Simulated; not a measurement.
# SrSn4, PBEsol: a self-consistent calculation at fixed positions

Program: an electronic-structure code (development build), plane waves with its own PAW datasets. The cell is a known structure type with other elements put in, then strained and with its atoms displaced. It was generated, and needn't be a real material.

## Input

Lengths are in Å, energies in eV and positions fractional. Keys for the starting density, mixing and convergence are left out.

```yaml
crystal:
  lattice:
    - [-0.066332, 4.833408, -0.041234]
    - [4.952925, -0.066332, -0.169568]
    - [2.64785, 2.43328, -5.996992]
  atoms:
    - { symbol: Sr, position: [0.990976, 0.974203, 0.9856] }
    - { symbol: Sn, position: [0.746539, 0.26306, 0.5193] }
    - { symbol: Sn, position: [0.222714, 0.783942, 0.478543] }
    - { symbol: Sn, position: [0.385453, 0.385488, 0.236788] }
    - { symbol: Sn, position: [0.56902, 0.615348, 0.769725] }
kpoints:
  mp_grid: { grid: [4, 4, 3], shift: [0.5, 0.0, 0.0] }
magnetization:
  spin_polarized: false
scf:
  occupations: { method: fermi_dirac, width: 0.0225 }
  lower_state_search: "off"
hamiltonian:
  pseudopotentials: { kind: paw }
  xc: pbesol
basis:
  ecutwfc: 420
```

## Result

- Free energy: -27291.8923 eV per cell, -5458.3785 eV per atom (its zero depends on the PAW datasets)
- Energy extrapolated to zero smearing: -27291.8893 eV per cell
- Valence electrons: 66
- k-points at the start of the run: 24
- Spin: not polarised

Electrons near each atom are the smooth valence density's integral over a sphere (radii in Å: Sr 1.40, Sn 1.40). The spheres may overlap, only waves up to 11 Å⁻¹ are summed, and the values aren't ionic charges.

| Atom | Electrons |
|---|---|
| Sr 1 | 8.00 |
| Sn 2 | 12.33 |
| Sn 3 | 12.34 |
| Sn 4 | 12.42 |
| Sn 5 | 12.39 |

Long-wave Fourier components of the smooth valence density, as the integral over the cell of the density times exp(-iG·r), in electrons:

| h k l | d, Å | Re | Im |
|---|---|---|---|
| 0 0 1 | 5.880 | -13.4 | 0.49 |
| 0 1 1 | 4.674 | -8.07 | 1.91 |
| 1 0 1 | 4.498 | -11.1 | -1.12 |
| 0 1 0 | 4.448 | -8.13 | 0.92 |
| 1 0 0 | 4.441 | -9.53 | -2.02 |
| 1 -1 0 | 3.504 | 5.66 | -2.35 |
| 1 1 1 | 3.408 | 4.76 | 4.53 |
| 0 1 2 | 3.180 | 11.7 | 1.64 |
| 1 0 2 | 3.072 | 21.6 | 2.89 |
| 1 -1 -1 | 3.059 | 24.7 | 3.66 |
| 1 1 2 | 3.029 | 19.0 | 1.11 |
| 1 0 -1 | 3.017 | 12.8 | 1.13 |
| 0 1 -1 | 2.973 | 10.8 | 0.97 |
| 1 -1 1 | 2.964 | 18.9 | 3.71 |

This state isn't known to be the ground state.
